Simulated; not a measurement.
# CaMgC2O6, a composed functional: a self-consistent calculation at fixed positions

Program: an electronic-structure code (development build), plane waves with its own PAW datasets. The cell matches entry 9001006 of the Crystallography Open Database, at 0.965 times its volume per atom.

## Input

Lengths are in Å, energies in eV and positions fractional. Keys for the starting density, mixing and convergence are left out.

```yaml
crystal:
  lattice:
    - [2.37960954, 1.37387099, 5.3137103]
    - [-2.37960954, 1.37387099, 5.3137103]
    - [0.0, -2.74773211, 5.3137103]
  atoms:
    - { symbol: Ca, position: [0.0, 0.0, 0.0] }
    - { symbol: Mg, position: [0.5, 0.5, 0.5] }
    - { symbol: C, position: [0.24305, 0.24305, 0.24305] }
    - { symbol: C, position: [0.75695, 0.75695, 0.75695] }
    - { symbol: O, position: [0.48986, 0.96166, 0.28096] }
    - { symbol: O, position: [0.28096, 0.48986, 0.96166] }
    - { symbol: O, position: [0.96166, 0.28096, 0.48986] }
    - { symbol: O, position: [0.51014, 0.03834, 0.71904] }
    - { symbol: O, position: [0.71904, 0.51014, 0.03834] }
    - { symbol: O, position: [0.03834, 0.71904, 0.51014] }
kpoints:
  mp_grid: { grid: [5, 5, 5], shift: [0.5, 0.5, 0.5] }
magnetization:
  spin_polarized: false
scf:
  occupations: { method: fermi_dirac }
  lower_state_search: "off"
hamiltonian:
  pseudopotentials: { kind: paw }
  xc: { exchange: r2scan, correlation: pbesol }
basis:
  ecutwfc: 500
```

## Result

- Free energy: -7685.7593 eV per cell, -768.5759 eV per atom (its zero depends on the PAW datasets)
- Energy extrapolated to zero smearing: -7685.7593 eV per cell
- Valence electrons: 64
- k-points at the start of the run: 23
- Spin: not polarised

Electrons near each atom are the smooth valence density's integral over a sphere (radii in Å: Ca 1.40, Mg 1.40, C 1.06, O 0.95). The spheres may overlap, only waves up to 11 Å⁻¹ are summed, and the values aren't ionic charges.

| Atom | Electrons |
|---|---|
| Ca 1 | 8.50 |
| Mg 2 | 9.59 |
| C 3 | 6.20 |
| C 4 | 6.20 |
| O 5 | 6.08 |
| O 6 | 6.08 |
| O 7 | 6.08 |
| O 8 | 6.08 |
| O 9 | 6.08 |
| O 10 | 6.08 |

Long-wave Fourier components of the smooth valence density, as its integral over the cell times exp(-iG·r), in electrons:

| h k l | d, Å | Re | Im |
|---|---|---|---|
| 1 1 1 | 5.314 | -5.19 | 0.00 |
| 0 0 1 | 3.990 | -3.10 | 0.00 |
| 0 1 0 | 3.990 | -3.10 | 0.00 |
| 1 0 0 | 3.990 | -3.10 | 0.00 |
| 0 1 1 | 3.661 | 1.66 | 0.00 |
| 1 0 1 | 3.661 | 1.66 | 0.00 |
| 1 1 0 | 3.661 | 1.66 | 0.00 |
| 1 1 2 | 2.865 | 23.2 | 0.00 |
| 1 2 1 | 2.865 | 23.2 | 0.00 |
| 2 1 1 | 2.865 | 23.2 | 0.00 |
| 2 2 2 | 2.657 | -16.0 | 0.00 |
| 2 1 2 | 2.522 | 2.02 | 0.00 |
| 1 2 2 | 2.522 | 2.02 | 0.00 |
| 2 2 1 | 2.522 | 2.02 | 0.00 |

This state isn't known to be the ground state.
